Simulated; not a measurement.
# Pr3Hg4, PBE: a self-consistent calculation at fixed positions

Program: an electronic-structure code (development build), plane waves with its own PAW datasets. The cell is a crystal's, with a point defect. It was generated, and needn't be a real material.

## Input

Lengths are in Å, energies in eV and positions fractional. Keys for the starting density, mixing and convergence are left out.

```yaml
crystal:
  lattice:
    - [7.702368, 3.851544, -0.036014]
    - [0.073112, 7.556864, -0.01223]
    - [-0.014949, -0.006115, 3.739236]
  atoms:
    - { symbol: Pr, position: [0.251133, 0.61287, 0.475634], spin: 2.0 }
    - { symbol: Pr, position: [0.750768, 0.370998, 0.473809], spin: 2.0 }
    - { symbol: Pr, position: [0.744567, 0.861101, 0.481507], spin: 2.0 }
    - { symbol: Hg, position: [0.983228, 0.008779, 0.962981] }
    - { symbol: Hg, position: [0.00957, 0.490828, 0.992699] }
    - { symbol: Hg, position: [0.497996, 0.265607, 0.956667] }
    - { symbol: Hg, position: [0.511996, 0.73831, 0.980863] }
kpoints:
  mp_grid: { grid: [3, 3, 5], shift: [0.5, 0.0, 0.5] }
magnetization:
  spin_polarized: true
scf:
  occupations: { method: cold, width: 0.0172 }
hamiltonian:
  pseudopotentials: { kind: paw }
  xc: pbe
basis:
  ecutwfc: 420
```

## Result

- Free energy: -76059.1652 eV per cell, -10865.5950 eV per atom (its zero depends on the PAW datasets)
- Energy extrapolated to zero smearing: -76059.1654 eV per cell
- Valence electrons: 119
- k-points at the start of the run: 23
- Spin: collinear
- Total spin moment of the cell: about 7.8 μB

Electrons near each atom are the smooth valence density's integral over a sphere (radii in Å: Pr 1.40, Hg 1.40). The spheres may overlap, only waves up to 11 Å⁻¹ are summed, and the values aren't ionic charges. The spin moments are the program's own, from other spheres that don't overlap.

| Atom | Electrons | Spin moment, μB |
|---|---|---|
| Pr 1 | 10.45 | 2.32 |
| Pr 2 | 10.48 | 2.33 |
| Pr 3 | 10.46 | 2.36 |
| Hg 4 | 18.61 | 0.03 |
| Hg 5 | 18.61 | 0.02 |
| Hg 6 | 18.64 | 0.02 |
| Hg 7 | 18.63 | 0.02 |

Long-wave Fourier components of the smooth valence density, as its integral over the cell times exp(-iG·r), in electrons:

| h k l | d, Å | Re | Im |
|---|---|---|---|
| 1 0 0 | 7.665 | -0.49 | 13.1 |
| 1 1 0 | 6.829 | 7.79 | 8.13 |
| 0 1 0 | 6.726 | -11.7 | 5.34 |
| 2 1 0 | 4.271 | 6.90 | -2.70 |
| 1 -1 0 | 4.196 | -1.09 | 10.2 |
| 2 0 0 | 3.832 | 36.1 | -0.85 |
| 1 2 0 | 3.778 | 36.5 | -3.90 |
| 0 0 1 | 3.739 | 35.7 | 6.58 |
| 2 2 0 | 3.415 | 1.06 | -2.59 |
| 1 0 -1 | 3.371 | -0.04 | -3.47 |
| 0 2 0 | 3.363 | -0.21 | 7.02 |
| 1 0 1 | 3.350 | 0.86 | -6.46 |
| 1 1 -1 | 3.288 | -1.22 | -5.97 |
| 1 1 1 | 3.271 | -4.60 | -1.96 |

This state isn't known to be the ground state. An open f shell has many self-consistent states, and a run often ends in a higher one.
